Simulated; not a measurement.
# Si2ErMo2, PBE: a self-consistent calculation at fixed positions

Program: an electronic-structure code (development build), plane waves with its own PAW datasets. The cell is a known structure type with other elements put in, then strained and with its atoms displaced. It was generated, and needn't be a real material.

## Input

Lengths are in Å, energies in eV and positions fractional. Keys for the starting density, mixing and convergence are left out.

```yaml
crystal:
  lattice:
    - [0.052272, 3.972945, -0.019146]
    - [3.947929, 0.052272, 0.000678]
    - [1.999177, 2.038687, -5.329241]
  atoms:
    - { symbol: Si, position: [0.372999, 0.44891, 0.178963] }
    - { symbol: Si, position: [0.695755, 0.617121, 0.746429] }
    - { symbol: Er, position: [0.992768, 0.035168, 0.94872] }
    - { symbol: Mo, position: [0.745165, 0.23106, 0.5248] }
    - { symbol: Mo, position: [0.311837, 0.742667, 0.521551] }
kpoints:
  mp_grid: { grid: [5, 5, 4], shift: [0.0, 0.5, 0.5] }
magnetization:
  spin_polarized: false
scf:
  occupations: { method: fermi_dirac }
  lower_state_search: "off"
hamiltonian:
  pseudopotentials: { kind: paw }
  xc: pbe
basis:
  ecutwfc: 420
```

## Result

- Free energy: -23269.8809 eV per cell, -4653.9762 eV per atom (its zero depends on the PAW datasets)
- Energy extrapolated to zero smearing: -23269.6020 eV per cell
- Valence electrons: 58
- k-points at the start of the run: 50
- Spin: not polarised

Electrons near each atom are the smooth valence density's integral over a sphere (radii in Å: Si 1.40, Er 1.40, Mo 1.40). The spheres may overlap, only waves up to 11 Å⁻¹ are summed, and the values aren't ionic charges.

| Atom | Electrons |
|---|---|
| Si 1 | 3.55 |
| Si 2 | 4.55 |
| Er 3 | 20.18 |
| Mo 4 | 13.07 |
| Mo 5 | 13.04 |

Long-wave Fourier components of the smooth valence density, as its integral over the cell times exp(-iG·r), in electrons:

| h k l | d, Å | Re | Im |
|---|---|---|---|
| 0 0 1 | 5.320 | -3.63 | 9.63 |
| 1 0 1 | 3.733 | 15.5 | 4.68 |
| 1 0 0 | 3.709 | 10.8 | 1.92 |
| 0 1 0 | 3.701 | 13.7 | -2.89 |
| 0 1 1 | 3.700 | 13.5 | 1.59 |
| 1 1 1 | 2.837 | 1.91 | 5.10 |
| 1 -1 0 | 2.763 | 1.31 | 7.21 |
| 0 0 2 | 2.660 | 22.2 | 3.44 |
| 1 0 2 | 2.658 | 8.20 | 9.72 |
| 0 1 -1 | 2.639 | 11.2 | -7.20 |
| 0 1 2 | 2.637 | 13.1 | 5.61 |
| 1 0 -1 | 2.633 | 16.6 | -4.16 |
| 1 1 2 | 2.510 | 23.0 | 1.20 |
| 1 1 0 | 2.497 | 24.4 | -3.41 |

This state isn't known to be the ground state.
